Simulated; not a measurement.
# NaRhRb2F6, PBE: a self-consistent calculation at fixed positions

Program: an electronic-structure code (development build), plane waves with its own PAW datasets. The cell matches entry 1539956 of the Crystallography Open Database, at 0.993 times its volume per atom.

## Input

Lengths are in Å, energies in eV and positions fractional. Keys for the starting density, mixing and convergence are left out.

```yaml
crystal:
  lattice:
    - [0.0, 4.236086, 4.236086]
    - [4.236086, 0.0, 4.236086]
    - [4.236086, 4.236086, 0.0]
  atoms:
    - { symbol: Na, position: [0.5, 0.5, 0.5] }
    - { symbol: Rh, position: [0.0, 0.0, 0.0] }
    - { symbol: Rb, position: [0.25, 0.25, 0.25] }
    - { symbol: Rb, position: [0.75, 0.75, 0.75] }
    - { symbol: F, position: [0.766, 0.234, 0.234] }
    - { symbol: F, position: [0.234, 0.766, 0.234] }
    - { symbol: F, position: [0.234, 0.766, 0.766] }
    - { symbol: F, position: [0.766, 0.234, 0.766] }
    - { symbol: F, position: [0.234, 0.234, 0.766] }
    - { symbol: F, position: [0.766, 0.766, 0.234] }
kpoints:
  mp_grid: { grid: [4, 4, 4], shift: [0.0, 0.0, 0.0] }
magnetization:
  spin_polarized: false
scf:
  occupations: { method: fermi_dirac }
  lower_state_search: "off"
hamiltonian:
  pseudopotentials: { kind: paw }
  xc: pbe
basis:
  ecutwfc: 420
```

## Result

- Free energy: -19281.2926 eV per cell, -1928.1293 eV per atom (its zero depends on the PAW datasets)
- Energy extrapolated to zero smearing: -19281.2925 eV per cell
- Valence electrons: 86
- k-points at the start of the run: 8
- Spin: not polarised

Electrons near each atom are the smooth valence density's integral over a sphere (radii in Å: Na 1.40, Rh 1.40, Rb 1.40, F 0.96). The spheres may overlap, only waves up to 11 Å⁻¹ are summed, and the values aren't ionic charges.

| Atom | Electrons |
|---|---|
| Na 1 | 8.45 |
| Rh 2 | 16.69 |
| Rb 3 | 7.46 |
| Rb 4 | 7.46 |
| F 5 | 6.71 |
| F 6 | 6.71 |
| F 7 | 6.71 |
| F 8 | 6.71 |
| F 9 | 6.71 |
| F 10 | 6.71 |

Long-wave Fourier components of the smooth valence density, as its integral over the cell times exp(-iG·r), in electrons:

| h k l | d, Å | Re | Im |
|---|---|---|---|
| 0 0 1 | 4.891 | 9.97 | 0.00 |
| 0 1 0 | 4.891 | 9.97 | 0.00 |
| 1 0 0 | 4.891 | 9.97 | 0.00 |
| 1 1 1 | 4.891 | 9.97 | 0.00 |
| 0 1 1 | 4.236 | 21.5 | 0.00 |
| 1 0 1 | 4.236 | 21.5 | 0.00 |
| 1 1 0 | 4.236 | 21.5 | 0.00 |
| 0 1 -1 | 2.995 | 14.9 | 0.00 |
| 1 0 -1 | 2.995 | 14.9 | 0.00 |
| 1 1 2 | 2.995 | 14.9 | 0.00 |
| 1 2 1 | 2.995 | 14.9 | 0.00 |
| 1 -1 0 | 2.995 | 14.9 | 0.00 |
| 2 1 1 | 2.995 | 14.9 | 0.00 |
| 0 1 2 | 2.554 | 1.96 | 0.00 |

This state isn't known to be the ground state.
